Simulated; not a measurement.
# Be4O4, r2SCAN: a self-consistent calculation at fixed positions

Program: an electronic-structure code (development build), plane waves with its own PAW datasets. The cell is a slab in vacuum. It was generated, and needn't be a real material.

## Input

Lengths are in Å, energies in eV and positions fractional. Keys for the starting density, mixing and convergence are left out.

```yaml
crystal:
  lattice:
    - [2.703248, 0.0, 0.0]
    - [0.079694, 4.387455, 0.0]
    - [0.0, 0.0, 15.949495]
  atoms:
    - { symbol: Be, position: [0.999336, 0.999996, 0.098645] }
    - { symbol: Be, position: [0.48546, 0.997746, 0.243995] }
    - { symbol: Be, position: [0.4887, 0.507549, 0.04772] }
    - { symbol: Be, position: [0.999924, 0.501567, 0.197061] }
    - { symbol: O, position: [0.995398, 0.376006, 0.096574] }
    - { symbol: O, position: [0.486044, 0.384131, 0.241738] }
    - { symbol: O, position: [0.500982, 0.879527, 0.047828] }
    - { symbol: O, position: [0.992829, 0.876179, 0.197367] }
kpoints:
  mp_grid: { grid: [7, 4, 1], shift: [0.0, 0.0, 0.0] }
magnetization:
  spin_polarized: false
scf:
  occupations: { method: fermi_dirac }
  lower_state_search: "off"
hamiltonian:
  pseudopotentials: { kind: paw }
  xc: r2scan
basis:
  ecutwfc: 500
```

## Result

- Free energy: -2657.5336 eV per cell, -332.1917 eV per atom (its zero depends on the PAW datasets)
- Energy extrapolated to zero smearing: -2657.5336 eV per cell
- Valence electrons: 32
- k-points at the start of the run: 15
- Spin: not polarised

Electrons near each atom are the smooth valence density's integral over a sphere (radii in Å: Be 1.31, O 0.95). The spheres may overlap, only waves up to 11 Å⁻¹ are summed, and the values aren't ionic charges.

| Atom | Electrons |
|---|---|
| Be 1 | 4.24 |
| Be 2 | 3.44 |
| Be 3 | 3.44 |
| Be 4 | 4.53 |
| O 5 | 5.93 |
| O 6 | 5.87 |
| O 7 | 5.85 |
| O 8 | 5.96 |

Long-wave Fourier components of the smooth valence density, as its integral over the cell times exp(-iG·r), in electrons:

| h k l | d, Å | Re | Im |
|---|---|---|---|
| 0 0 1 | 15.950 | 16.9 | -22.1 |
| 0 0 2 | 7.975 | -4.57 | -16.6 |
| 0 0 3 | 5.316 | -4.28 | -1.51 |
| 0 1 0 | 4.388 | -0.12 | 0.17 |
| 0 1 1 | 4.230 | 0.36 | 2.97 |
| 0 1 -1 | 4.230 | 2.65 | 0.32 |
| 0 0 4 | 3.987 | 5.03 | -2.53 |
| 0 1 2 | 3.844 | 3.10 | 1.95 |
| 0 1 -2 | 3.844 | 1.99 | 2.94 |
| 0 1 3 | 3.384 | 1.37 | -0.38 |
| 0 1 -3 | 3.384 | -0.10 | 1.60 |
| 0 0 5 | 3.190 | 1.71 | -10.7 |
| 0 1 4 | 2.951 | -0.63 | 2.83 |
| 0 1 -4 | 2.951 | 2.71 | -0.04 |

This state isn't known to be the ground state.
